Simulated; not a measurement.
# Au4P2O6, PBE with spin-orbit coupling: a self-consistent calculation at fixed positions

Program: an electronic-structure code (development build), plane waves with its own PAW datasets. The cell is a known structure type with other elements put in, at an estimated volume. It was generated, and needn't be a real material.

## Input

Lengths are in Å, energies in eV and positions fractional. Keys for the starting density, mixing and convergence are left out.

```yaml
crystal:
  lattice:
    - [4.996617, 0.0, 0.0]
    - [2.498308, -4.720124, 0.0]
    - [1.298528, 0.0, -13.485769]
  atoms:
    - { symbol: Au, position: [0.9587, 0.6794, 0.0651] }
    - { symbol: Au, position: [0.3619, 0.6794, 0.9349] }
    - { symbol: Au, position: [0.0413, 0.3206, 0.9349] }
    - { symbol: Au, position: [0.6381, 0.3206, 0.0651] }
    - { symbol: P, position: [0.2604, 0.0, 0.1604] }
    - { symbol: P, position: [0.7396, 0.0, 0.8396] }
    - { symbol: O, position: [0.3334, 0.7004, 0.0815] }
    - { symbol: O, position: [0.9662, 0.7004, 0.9185] }
    - { symbol: O, position: [0.6666, 0.2996, 0.9185] }
    - { symbol: O, position: [0.0338, 0.2996, 0.0815] }
    - { symbol: O, position: [0.6414, 0.0, 0.136] }
    - { symbol: O, position: [0.3586, 0.0, 0.864] }
kpoints:
  mp_grid: { grid: [4, 4, 2], shift: [0.0, 0.5, 0.5] }
magnetization:
  noncollinear: true
  spin_orbit: true
scf:
  occupations: { method: cold, width: 0.0207 }
hamiltonian:
  pseudopotentials: { kind: paw_fr }
  xc: pbe
basis:
  ecutwfc: 420
```

## Result

- Free energy: -57633.3659 eV per cell, -4802.7805 eV per atom (its zero depends on the PAW datasets)
- Energy extrapolated to zero smearing: -57633.3656 eV per cell
- Valence electrons: 122
- k-points at the start of the run: 32 (the crystal's symmetry wasn't imposed)
- Spin: spinor wavefunctions, with every site's spin moment under 0.01 μB

Electrons near each atom are the smooth valence density's integral over a sphere (radii in Å: Au 1.40, P 1.39, O 0.95). The spheres may overlap, only waves up to 11 Å⁻¹ are summed, and the values aren't ionic charges.

| Atom | Electrons |
|---|---|
| Au 1 | 18.95 |
| Au 2 | 18.95 |
| Au 3 | 18.95 |
| Au 4 | 18.95 |
| P 5 | 5.01 |
| P 6 | 5.01 |
| O 7 | 5.95 |
| O 8 | 5.95 |
| O 9 | 5.95 |
| O 10 | 5.95 |
| O 11 | 5.79 |
| O 12 | 5.79 |

Long-wave Fourier components of the smooth valence density, as its integral over the cell times exp(-iG·r), in electrons:

| h k l | d, Å | Re | Im |
|---|---|---|---|
| 0 0 1 | 13.486 | 101 | 0.00 |
| 0 0 2 | 6.743 | 53.3 | 0.00 |
| 0 1 0 | 4.720 | -15.9 | 0.00 |
| 0 0 3 | 4.495 | 6.28 | 0.00 |
| 0 1 1 | 4.455 | -19.2 | 0.00 |
| 0 1 -1 | 4.455 | -19.2 | 0.00 |
| 1 0 0 | 4.400 | 7.52 | 0.00 |
| 1 1 0 | 4.400 | 7.52 | 0.00 |
| 1 0 1 | 4.292 | 16.2 | 0.00 |
| 1 1 1 | 4.292 | 16.2 | 0.00 |
| 1 0 -1 | 4.082 | 0.46 | 0.00 |
| 1 1 -1 | 4.082 | 0.46 | 0.00 |
| 0 1 2 | 3.867 | -23.2 | 0.00 |
| 0 1 -2 | 3.867 | -23.2 | 0.00 |

This state isn't known to be the ground state.
